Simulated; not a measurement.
# Mn2In2O6, r2SCAN: a self-consistent calculation at fixed positions

Program: an electronic-structure code (development build), plane waves with its own PAW datasets. The cell is a known structure type with other elements put in, then strained and with its atoms displaced. It was generated, and needn't be a real material.

## Input

Lengths are in Å, energies in eV and positions fractional. Keys for the starting density, mixing and convergence are left out.

```yaml
crystal:
  lattice:
    - [-0.052039, -3.086234, 4.409865]
    - [2.517054, -1.730351, -4.431742]
    - [3.314571, 1.822563, 4.427366]
  atoms:
    - { symbol: Mn, position: [0.633849, 0.367811, 0.085775] }
    - { symbol: Mn, position: [0.357269, 0.631385, 0.915869] }
    - { symbol: In, position: [0.852729, 0.155888, 0.455533] }
    - { symbol: In, position: [0.146631, 0.848527, 0.553958] }
    - { symbol: O, position: [0.041722, 0.569111, 0.754634] }
    - { symbol: O, position: [0.444113, 0.235997, 0.74345] }
    - { symbol: O, position: [0.766191, 0.960666, 0.752143] }
    - { symbol: O, position: [0.966002, 0.443279, 0.24624] }
    - { symbol: O, position: [0.556531, 0.770947, 0.255189] }
    - { symbol: O, position: [0.233084, 0.041698, 0.26328] }
kpoints:
  mp_grid: { grid: [4, 4, 4], shift: [0.5, 0.0, 0.5] }
magnetization:
  spin_polarized: false
scf:
  occupations: { method: fermi_dirac }
  lower_state_search: "off"
hamiltonian:
  pseudopotentials: { kind: paw }
  xc: r2scan
basis:
  ecutwfc: 500
```

## Result

- Free energy: -22438.0076 eV per cell, -2243.8008 eV per atom (its zero depends on the PAW datasets)
- Energy extrapolated to zero smearing: -22437.7794 eV per cell
- Valence electrons: 92
- k-points at the start of the run: 32
- Spin: not polarised

Electrons near each atom are the smooth valence density's integral over a sphere (radii in Å: Mn 1.40, In 1.40, O 0.95). The spheres may overlap, only waves up to 11 Å⁻¹ are summed, and the values aren't ionic charges.

| Atom | Electrons |
|---|---|
| Mn 1 | 13.99 |
| Mn 2 | 14.04 |
| In 3 | 11.74 |
| In 4 | 11.83 |
| O 5 | 5.68 |
| O 6 | 5.66 |
| O 7 | 5.64 |
| O 8 | 5.65 |
| O 9 | 5.65 |
| O 10 | 5.65 |

Long-wave Fourier components of the smooth valence density, as the integral over the cell of the density times exp(-iG·r), in electrons:

| h k l | d, Å | Re | Im |
|---|---|---|---|
| 0 0 1 | 4.974 | 1.96 | 0.47 |
| 1 0 0 | 4.501 | -2.61 | -0.64 |
| 0 1 0 | 4.444 | -3.84 | 0.09 |
| 1 -1 1 | 4.423 | -2.11 | 0.20 |
| 0 1 -1 | 3.990 | -14.5 | 0.10 |
| 1 -1 0 | 3.975 | -12.7 | -0.23 |
| 1 0 1 | 3.909 | -13.5 | 0.49 |
| 1 0 -1 | 2.960 | -27.1 | -0.50 |
| 0 1 1 | 2.895 | -28.1 | 0.69 |
| 1 -1 2 | 2.889 | -26.8 | 0.46 |
| 1 1 0 | 2.704 | 21.2 | 0.95 |
| 1 -2 1 | 2.691 | 20.2 | 0.28 |
| 2 -1 1 | 2.690 | 21.7 | 0.74 |
| 0 1 -2 | 2.533 | 5.15 | -0.86 |

This state isn't known to be the ground state. Spin polarisation was switched off, and a magnetic state may lie much lower.
